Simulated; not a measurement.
# Si2DyRh3, PBE: a self-consistent calculation at fixed positions

Program: an electronic-structure code (development build), plane waves with its own PAW datasets. The cell is strained, with displaced atoms. It was generated, and needn't be a real material.

## Input

Lengths are in Å, energies in eV and positions fractional. Keys for the starting density, mixing and convergence are left out.

```yaml
crystal:
  lattice:
    - [5.556378, 0.003479, -0.005971]
    - [-2.775176, 4.809826, -0.006472]
    - [-0.003854, -0.007049, 3.5971]
  atoms:
    - { symbol: Si, position: [0.346109, 0.683133, 0.014262] }
    - { symbol: Si, position: [0.624786, 0.30645, 0.959611] }
    - { symbol: Dy, position: [0.010292, 0.000699, 0.026455] }
    - { symbol: Rh, position: [0.471711, 0.00935, 0.583088] }
    - { symbol: Rh, position: [0.468703, 0.464064, 0.437903] }
    - { symbol: Rh, position: [0.024221, 0.513125, 0.557465] }
kpoints:
  mp_grid: { grid: [4, 4, 5], shift: [0.0, 0.0, 0.0] }
magnetization:
  spin_polarized: false
scf:
  occupations: { method: fermi_dirac }
  lower_state_search: "off"
hamiltonian:
  pseudopotentials: { kind: paw }
  xc: pbe
basis:
  ecutwfc: 420
```

## Result

- Free energy: -31085.7074 eV per cell, -5180.9512 eV per atom (its zero depends on the PAW datasets)
- Energy extrapolated to zero smearing: -31085.2803 eV per cell
- Valence electrons: 79
- k-points at the start of the run: 42
- Spin: not polarised

Electrons near each atom are the smooth valence density's integral over a sphere (radii in Å: Si 1.40, Dy 1.40, Rh 1.40). The spheres may overlap, only waves up to 11 Å⁻¹ are summed, and the values aren't ionic charges.

| Atom | Electrons |
|---|---|
| Si 1 | 4.21 |
| Si 2 | 4.65 |
| Dy 3 | 17.87 |
| Rh 4 | 16.96 |
| Rh 5 | 16.71 |
| Rh 6 | 16.54 |

Long-wave Fourier components of the smooth valence density, as its integral over the cell times exp(-iG·r), in electrons:

| h k l | d, Å | Re | Im |
|---|---|---|---|
| 1 0 0 | 4.814 | -0.66 | -8.76 |
| 0 1 0 | 4.811 | 0.68 | -2.98 |
| 1 -1 0 | 4.809 | 0.27 | -3.87 |
| 0 0 1 | 3.597 | -16.1 | 3.78 |
| 1 0 -1 | 2.887 | 19.2 | 3.76 |
| 0 1 -1 | 2.886 | 22.0 | -1.55 |
| 1 -1 1 | 2.881 | 21.1 | -14.0 |
| 1 -1 -1 | 2.880 | 19.0 | 15.9 |
| 1 0 1 | 2.876 | 19.8 | 4.21 |
| 0 1 1 | 2.876 | 20.9 | 5.18 |
| 1 1 0 | 2.780 | 2.81 | 4.68 |
| 2 -1 0 | 2.778 | 2.89 | 3.36 |
| 1 -2 0 | 2.776 | 4.22 | -0.91 |
| 2 0 0 | 2.407 | 34.5 | 2.20 |

This state isn't known to be the ground state.
